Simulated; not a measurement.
# Os3Se2Pb2, LDA: a self-consistent calculation at fixed positions

Program: an electronic-structure code (development build), plane waves with its own PAW datasets. The cell is a known structure type with other elements put in, at an estimated volume. It was generated, and needn't be a real material.

## Input

Lengths are in Å, energies in eV and positions fractional. Keys for the starting density, mixing and convergence are left out.

```yaml
crystal:
  lattice:
    - [2.903695, 5.029343, 0.0]
    - [-2.903695, 5.029343, 0.0]
    - [0.0, -3.352895, 4.923673]
  atoms:
    - { symbol: Os, position: [0.0, 0.0, 0.5] }
    - { symbol: Os, position: [0.5, 0.0, 0.5] }
    - { symbol: Os, position: [0.0, 0.5, 0.5] }
    - { symbol: Se, position: [0.2809, 0.2809, 0.8427] }
    - { symbol: Se, position: [0.7191, 0.7191, 0.1573] }
    - { symbol: Pb, position: [0.5, 0.5, 0.5] }
    - { symbol: Pb, position: [0.0, 0.0, 0.0] }
kpoints:
  mp_grid: { grid: [4, 4, 4], shift: [0.0, 0.0, 0.5] }
magnetization:
  spin_polarized: false
scf:
  occupations: { method: gaussian, width: 0.128 }
  lower_state_search: "off"
hamiltonian:
  pseudopotentials: { kind: paw }
  xc: lda
basis:
  ecutwfc: 420
```

## Result

- Free energy: -67323.0895 eV per cell, -9617.5842 eV per atom (its zero depends on the PAW datasets)
- Energy extrapolated to zero smearing: -67323.0554 eV per cell
- Valence electrons: 108
- k-points at the start of the run: 10
- Spin: not polarised

Electrons near each atom are the smooth valence density's integral over a sphere (radii in Å: Os 1.40, Se 1.40, Pb 1.40). The spheres may overlap, only waves up to 11 Å⁻¹ are summed, and the values aren't ionic charges.

| Atom | Electrons |
|---|---|
| Os 1 | 14.97 |
| Os 2 | 14.97 |
| Os 3 | 14.97 |
| Se 4 | 15.48 |
| Se 5 | 15.48 |
| Pb 6 | 12.12 |
| Pb 7 | 12.02 |

Long-wave Fourier components of the smooth valence density, as its integral over the cell times exp(-iG·r), in electrons:

| h k l | d, Å | Re | Im |
|---|---|---|---|
| 0 0 1 | 4.924 | -23.4 | 0.00 |
| 0 1 0 | 4.761 | 7.44 | 0.00 |
| 1 0 0 | 4.761 | 7.44 | 0.00 |
| 1 1 -1 | 4.761 | 7.44 | 0.00 |
| 0 1 -1 | 4.157 | -15.9 | 0.00 |
| 1 0 -1 | 4.157 | -15.9 | 0.00 |
| 1 1 0 | 4.157 | -15.9 | 0.00 |
| 1 1 -2 | 2.977 | 21.2 | 0.00 |
| 0 1 1 | 2.977 | 21.2 | 0.00 |
| 1 0 1 | 2.977 | 21.2 | 0.00 |
| 1 -1 0 | 2.904 | 26.7 | 0.00 |
| 1 2 -1 | 2.904 | 26.7 | 0.00 |
| 2 1 -1 | 2.904 | 26.7 | 0.00 |
| 0 1 -2 | 2.547 | -8.64 | 0.00 |

This state isn't known to be the ground state.
